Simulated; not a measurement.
# I, r2SCAN: a self-consistent calculation at fixed positions

Program: an electronic-structure code (development build), plane waves with its own PAW datasets. The system is an isolated atom, molecule or cluster in a periodic box.

## Input

Lengths are in Å, energies in eV and positions fractional. Keys for the starting density, mixing and convergence are left out.

```yaml
crystal:
  lattice:
    - [9.555798, 0.0, 0.0]
    - [0.0, 9.433988, 0.0]
    - [0.0, 0.0, 9.070469]
  atoms:
    - { symbol: I, position: [0.5, 0.5, 0.5], spin: 1.0 }
kpoints:
  mp_grid: { grid: [1, 1, 1], shift: [0.0, 0.0, 0.0] }
magnetization:
  spin_polarized: true
scf:
  occupations: { method: fermi_dirac }
hamiltonian:
  pseudopotentials: { kind: paw }
  xc: r2scan
basis:
  ecutwfc: 500
```

## Result

- Free energy: -7526.7732 eV per cell, -7526.7732 eV per atom (its zero depends on the PAW datasets)
- Energy extrapolated to zero smearing: -7526.7549 eV per cell
- Valence electrons: 17
- k-points at the start of the run: 1 (the crystal's symmetry wasn't imposed)
- Spin: collinear
- Total spin moment of the cell: about 1.0 μB

Electrons near each atom are the smooth valence density's integral over a sphere (radii in Å: I 1.40). The spheres may overlap, only waves up to 11 Å⁻¹ are summed, and the values aren't ionic charges. The spin moments are the program's own, from other spheres that don't overlap.

| Atom | Electrons | Spin moment, μB |
|---|---|---|
| I 1 | 14.88 | 1.00 |

Long-wave Fourier components of the smooth valence density, as its integral over the cell times exp(-iG·r), in electrons:

| h k l | d, Å | Re | Im |
|---|---|---|---|
| 1 0 0 | 9.556 | -16.0 | 0.00 |
| 0 1 0 | 9.434 | -15.9 | 0.00 |
| 0 0 1 | 9.070 | -15.9 | 0.00 |
| 1 1 0 | 6.713 | 15.1 | 0.00 |
| 1 -1 0 | 6.713 | 15.0 | 0.00 |
| 1 0 1 | 6.579 | 15.0 | 0.00 |
| 1 0 -1 | 6.579 | 14.9 | 0.00 |
| 0 1 1 | 6.538 | 15.0 | 0.00 |
| 0 1 -1 | 6.538 | 14.8 | 0.00 |
| 1 1 1 | 5.396 | -14.3 | 0.00 |
| 1 1 -1 | 5.396 | -14.0 | 0.00 |
| 1 -1 1 | 5.396 | -14.0 | 0.00 |
| 1 -1 -1 | 5.396 | -14.1 | 0.00 |
| 2 0 0 | 4.778 | 13.4 | 0.00 |

This state isn't known to be the ground state.
